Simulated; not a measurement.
# Hg6P4, r2SCAN: a self-consistent calculation at fixed positions

Program: an electronic-structure code (development build), plane waves with its own PAW datasets. The cell is a known structure type with other elements put in, at an estimated volume. It was generated, and needn't be a real material.

## Input

Lengths are in Å, energies in eV and positions fractional. Keys for the starting density, mixing and convergence are left out.

```yaml
crystal:
  lattice:
    - [6.46569, 0.0, 0.0]
    - [0.0, 6.46569, 0.0]
    - [0.0, 0.0, 6.46569]
  atoms:
    - { symbol: Hg, position: [0.0, 0.5, 0.5] }
    - { symbol: Hg, position: [0.0, 0.5, 0.0] }
    - { symbol: Hg, position: [0.5, 0.0, 0.5] }
    - { symbol: Hg, position: [0.0, 0.0, 0.5] }
    - { symbol: Hg, position: [0.5, 0.0, 0.0] }
    - { symbol: Hg, position: [0.5, 0.5, 0.0] }
    - { symbol: P, position: [0.25, 0.25, 0.25] }
    - { symbol: P, position: [0.25, 0.75, 0.75] }
    - { symbol: P, position: [0.75, 0.75, 0.25] }
    - { symbol: P, position: [0.75, 0.25, 0.75] }
kpoints:
  mp_grid: { grid: [3, 3, 3], shift: [0.0, 0.0, 0.0] }
magnetization:
  spin_polarized: false
scf:
  occupations: { method: fermi_dirac }
  lower_state_search: "off"
hamiltonian:
  pseudopotentials: { kind: paw }
  xc: r2scan
basis:
  ecutwfc: 500
```

## Result

- Free energy: -85998.7151 eV per cell, -8599.8715 eV per atom (its zero depends on the PAW datasets)
- Energy extrapolated to zero smearing: -85998.6250 eV per cell
- Valence electrons: 140
- k-points at the start of the run: 4
- Spin: not polarised

Electrons near each atom are the smooth valence density's integral over a sphere (radii in Å: Hg 1.40, P 1.39). The spheres may overlap, only waves up to 11 Å⁻¹ are summed, and the values aren't ionic charges.

| Atom | Electrons |
|---|---|
| Hg 1 | 18.51 |
| Hg 2 | 18.51 |
| Hg 3 | 18.51 |
| Hg 4 | 18.51 |
| Hg 5 | 18.51 |
| Hg 6 | 18.51 |
| P 7 | 4.20 |
| P 8 | 4.20 |
| P 9 | 4.20 |
| P 10 | 4.20 |

Long-wave Fourier components of the smooth valence density, as its integral over the cell times exp(-iG·r), in electrons:

| h k l | d, Å | Re | Im |
|---|---|---|---|
| 0 1 1 | 4.572 | -31.9 | 0.00 |
| 0 1 -1 | 4.572 | -31.9 | 0.00 |
| 1 0 1 | 4.572 | -31.9 | 0.00 |
| 1 0 -1 | 4.572 | -31.9 | 0.00 |
| 1 1 0 | 4.572 | -31.9 | 0.00 |
| 1 -1 0 | 4.572 | -31.9 | 0.00 |
| 1 1 1 | 3.733 | 0.00 | 10.2 |
| 1 1 -1 | 3.733 | 0.00 | -10.2 |
| 1 -1 1 | 3.733 | 0.00 | -10.2 |
| 1 -1 -1 | 3.733 | 0.00 | 10.2 |
| 0 0 2 | 3.233 | 71.5 | 0.00 |
| 0 2 0 | 3.233 | 71.5 | 0.00 |
| 2 0 0 | 3.233 | 71.5 | 0.00 |
| 1 1 2 | 2.640 | -22.2 | 0.00 |

This state isn't known to be the ground state.
